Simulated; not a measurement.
# Ge4Te4Mn2, PBE with spin-orbit coupling: a self-consistent calculation at fixed positions

Program: an electronic-structure code (development build), plane waves with its own PAW datasets. The cell is a known structure type with other elements put in, at an estimated volume. It was generated, and needn't be a real material.

## Input

Lengths are in Å, energies in eV and positions fractional. Keys for the starting density, mixing and convergence are left out.

```yaml
crystal:
  lattice:
    - [0.0, 0.0, 6.298711]
    - [7.025723, 0.0, 0.0]
    - [3.512861, 6.704567, -3.149355]
  atoms:
    - { symbol: Ge, position: [0.14641, 0.18569, 0.29282] }
    - { symbol: Ge, position: [0.85359, 0.81431, 0.70718] }
    - { symbol: Ge, position: [0.35359, 0.47851, 0.70718] }
    - { symbol: Ge, position: [0.64641, 0.52149, 0.29282] }
    - { symbol: Te, position: [0.89905, 0.28505, 0.7981] }
    - { symbol: Te, position: [0.10095, 0.71495, 0.2019] }
    - { symbol: Te, position: [0.60095, 0.08315, 0.2019] }
    - { symbol: Te, position: [0.39905, 0.91685, 0.7981] }
    - { symbol: Mn, position: [0.25, 0.0, 0.0] }
    - { symbol: Mn, position: [0.75, 0.0, 0.0] }
kpoints:
  mp_grid: { grid: [3, 3, 3], shift: [0.0, 0.0, 0.5] }
magnetization:
  noncollinear: true
  spin_orbit: true
scf:
  occupations: { method: fermi_dirac }
hamiltonian:
  pseudopotentials: { kind: paw_fr }
  xc: pbe
basis:
  ecutwfc: 420
```

## Result

- Free energy: -52902.9448 eV per cell, -5290.2945 eV per atom (its zero depends on the PAW datasets)
- Energy extrapolated to zero smearing: -52902.7579 eV per cell
- Valence electrons: 150
- k-points at the start of the run: 8
- Spin: spinor wavefunctions, with every site's spin moment under 0.01 μB

Electrons near each atom are the smooth valence density's integral over a sphere (radii in Å: Ge 1.40, Te 1.40, Mn 1.40). The spheres may overlap, only waves up to 11 Å⁻¹ are summed, and the values aren't ionic charges.

| Atom | Electrons |
|---|---|
| Ge 1 | 12.33 |
| Ge 2 | 12.33 |
| Ge 3 | 12.33 |
| Ge 4 | 12.33 |
| Te 5 | 14.14 |
| Te 6 | 14.14 |
| Te 7 | 14.14 |
| Te 8 | 14.14 |
| Mn 9 | 14.84 |
| Mn 10 | 14.84 |

Long-wave Fourier components of the smooth valence density, as its integral over the cell times exp(-iG·r), in electrons:

| h k l | d, Å | Re | Im |
|---|---|---|---|
| 0 0 1 | 6.705 | 30.9 | 0.00 |
| 0 1 0 | 6.223 | 30.2 | 0.00 |
| 0 1 1 | 6.223 | 30.2 | 0.00 |
| 1 1 1 | 3.843 | 3.16 | 0.00 |
| 1 1 -1 | 3.843 | -3.16 | 0.00 |
| 1 -1 0 | 3.843 | -3.16 | 0.00 |
| 1 -1 -2 | 3.843 | 3.16 | 0.00 |
| 0 1 2 | 3.771 | 37.2 | 0.00 |
| 0 1 -1 | 3.771 | 37.2 | 0.00 |
| 0 2 1 | 3.513 | -27.1 | 0.00 |
| 0 0 2 | 3.352 | -46.3 | 0.00 |
| 2 0 -1 | 3.149 | 56.5 | 0.00 |
| 0 2 0 | 3.112 | 18.9 | 0.00 |
| 0 2 2 | 3.112 | 18.9 | 0.00 |

A later search on this cell and these settings reached a state 68 meV per atom lower, so the state above isn't the ground state.
